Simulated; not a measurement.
# Cl7Mn2Rb3, r2SCAN: a self-consistent calculation at fixed positions

Program: an electronic-structure code (development build), plane waves with its own PAW datasets. The cell matches entry 1541840 of the Crystallography Open Database, at 0.978 times its volume per atom.

## Input

Lengths are in Å, energies in eV and positions fractional. Keys for the starting density, mixing and convergence are left out.

```yaml
crystal:
  lattice:
    - [-2.50600498, 2.50600498, 12.97167725]
    - [2.50600498, -2.50600498, 12.97167725]
    - [2.50600498, 2.50600498, -12.97167725]
  atoms:
    - { symbol: Cl, position: [0.0, 0.0, 0.0] }
    - { symbol: Mn, position: [0.398, 0.398, 0.0] }
    - { symbol: Mn, position: [0.602, 0.602, 0.0] }
    - { symbol: Cl, position: [0.594, 0.094, 0.5] }
    - { symbol: Cl, position: [0.094, 0.594, 0.5] }
    - { symbol: Cl, position: [0.406, 0.906, 0.5] }
    - { symbol: Cl, position: [0.906, 0.406, 0.5] }
    - { symbol: Cl, position: [0.303, 0.303, 0.0] }
    - { symbol: Cl, position: [0.697, 0.697, 0.0] }
    - { symbol: Rb, position: [0.5, 0.5, 0.0] }
    - { symbol: Rb, position: [0.18, 0.18, 0.0] }
    - { symbol: Rb, position: [0.82, 0.82, 0.0] }
kpoints:
  mp_grid: { grid: [4, 4, 5], shift: [0.5, 0.5, 0.0] }
magnetization:
  spin_polarized: false
scf:
  occupations: { method: fermi_dirac }
  lower_state_search: "off"
hamiltonian:
  pseudopotentials: { kind: paw }
  xc: r2scan
basis:
  ecutwfc: 500
```

## Result

- Free energy: -25238.7798 eV per cell, -2103.2317 eV per atom (its zero depends on the PAW datasets)
- Energy extrapolated to zero smearing: -25238.5870 eV per cell
- Valence electrons: 106
- k-points at the start of the run: 26
- Spin: not polarised

Electrons near each atom are the smooth valence density's integral over a sphere (radii in Å: Cl 1.28, Mn 1.40, Rb 1.40). The spheres may overlap, only waves up to 11 Å⁻¹ are summed, and the values aren't ionic charges.

| Atom | Electrons |
|---|---|
| Cl 1 | 6.16 |
| Mn 2 | 14.05 |
| Mn 3 | 14.05 |
| Cl 4 | 6.22 |
| Cl 5 | 6.22 |
| Cl 6 | 6.22 |
| Cl 7 | 6.22 |
| Cl 8 | 6.21 |
| Cl 9 | 6.21 |
| Rb 10 | 7.49 |
| Rb 11 | 7.45 |
| Rb 12 | 7.45 |

Long-wave Fourier components of the smooth valence density, as its integral over the cell times exp(-iG·r), in electrons:

| h k l | d, Å | Re | Im |
|---|---|---|---|
| 1 1 -1 | 12.972 | 12.5 | 0.00 |
| 2 2 -2 | 6.486 | -26.4 | 0.00 |
| 0 1 0 | 4.921 | -19.1 | 0.00 |
| 0 1 -1 | 4.921 | -19.1 | 0.00 |
| 1 0 0 | 4.921 | -19.1 | 0.00 |
| 1 0 -1 | 4.921 | -19.1 | 0.00 |
| 1 2 -2 | 4.336 | 4.99 | 0.00 |
| 1 2 -1 | 4.336 | 4.99 | 0.00 |
| 2 1 -2 | 4.336 | 4.99 | 0.00 |
| 2 1 -1 | 4.336 | 4.99 | 0.00 |
| 3 3 -3 | 4.324 | -11.4 | 0.00 |
| 3 2 -2 | 3.605 | 21.5 | 0.00 |
| 2 3 -3 | 3.605 | 21.5 | 0.00 |
| 2 3 -2 | 3.605 | 21.5 | 0.00 |

This state isn't known to be the ground state.
